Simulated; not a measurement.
# As8Ti8, PBE: a self-consistent calculation at fixed positions

Program: an electronic-structure code (development build), plane waves with its own PAW datasets. The cell is strained, with displaced atoms. It was generated, and needn't be a real material.

## Input

Lengths are in Å, energies in eV and positions fractional. Keys for the starting density, mixing and convergence are left out.

```yaml
crystal:
  lattice:
    - [5.433972, 3.11135, -0.074656]
    - [-1.793645, 3.080729, 0.031976]
    - [1.640497, 3.116733, 12.246531]
  atoms:
    - { symbol: As, position: [0.000208, 0.986121, 0.993279] }
    - { symbol: As, position: [0.503605, 0.474118, 0.999034] }
    - { symbol: As, position: [0.261045, 0.276373, 0.497079] }
    - { symbol: As, position: [0.731292, 0.786455, 0.505312] }
    - { symbol: As, position: [0.316205, 0.664701, 0.755633] }
    - { symbol: As, position: [0.800535, 0.100503, 0.749154] }
    - { symbol: As, position: [0.230363, 0.836351, 0.250231] }
    - { symbol: As, position: [0.740161, 0.369628, 0.228924] }
    - { symbol: Ti, position: [0.097495, 0.402845, 0.126687] }
    - { symbol: Ti, position: [0.63347, 0.920948, 0.118007] }
    - { symbol: Ti, position: [0.019737, 0.682005, 0.627262] }
    - { symbol: Ti, position: [0.50761, 0.217779, 0.618099] }
    - { symbol: Ti, position: [0.448755, 0.793417, 0.382228] }
    - { symbol: Ti, position: [0.006709, 0.364524, 0.354037] }
    - { symbol: Ti, position: [0.413384, 0.030255, 0.872341] }
    - { symbol: Ti, position: [0.892796, 0.616725, 0.872004] }
kpoints:
  mp_grid: { grid: [3, 5, 2], shift: [0.0, 0.5, 0.5] }
magnetization:
  spin_polarized: false
scf:
  occupations: { method: fermi_dirac }
  lower_state_search: "off"
hamiltonian:
  pseudopotentials: { kind: paw }
  xc: pbe
basis:
  ecutwfc: 420
```

## Result

- Free energy: -58857.8580 eV per cell, -3678.6161 eV per atom (its zero depends on the PAW datasets)
- Energy extrapolated to zero smearing: -58857.6689 eV per cell
- Valence electrons: 216
- k-points at the start of the run: 15
- Spin: not polarised

Electrons near each atom are the smooth valence density's integral over a sphere (radii in Å: As 1.40, Ti 1.40). The spheres may overlap, only waves up to 11 Å⁻¹ are summed, and the values aren't ionic charges.

| Atom | Electrons |
|---|---|
| As 1 | 14.45 |
| As 2 | 14.41 |
| As 3 | 14.57 |
| As 4 | 14.32 |
| As 5 | 14.45 |
| As 6 | 14.48 |
| As 7 | 14.59 |
| As 8 | 14.49 |
| Ti 9 | 11.12 |
| Ti 10 | 11.15 |
| Ti 11 | 10.94 |
| Ti 12 | 11.13 |
| Ti 13 | 11.12 |
| Ti 14 | 11.08 |
| Ti 15 | 11.16 |
| Ti 16 | 11.15 |

Long-wave Fourier components of the smooth valence density, as its integral over the cell times exp(-iG·r), in electrons:

| h k l | d, Å | Re | Im |
|---|---|---|---|
| 0 0 1 | 12.264 | 2.87 | 0.74 |
| 0 0 2 | 6.132 | -0.89 | -2.11 |
| 1 0 0 | 6.100 | -1.67 | -0.88 |
| 1 0 1 | 6.032 | 0.85 | 2.39 |
| 1 0 -1 | 5.028 | 6.61 | 11.3 |
| 1 0 2 | 4.915 | 1.64 | -0.50 |
| 0 0 3 | 4.088 | -5.27 | 2.78 |
| 1 0 -2 | 3.906 | -14.9 | 1.70 |
| 1 0 3 | 3.818 | 4.48 | -1.99 |
| 0 1 1 | 3.536 | -2.23 | 8.11 |
| 0 1 0 | 3.518 | -0.27 | 7.77 |
| 0 1 2 | 3.289 | -7.21 | -1.59 |
| 0 1 -1 | 3.246 | 7.77 | -8.49 |
| 2 0 1 | 3.130 | -8.71 | 6.73 |

This state isn't known to be the ground state.
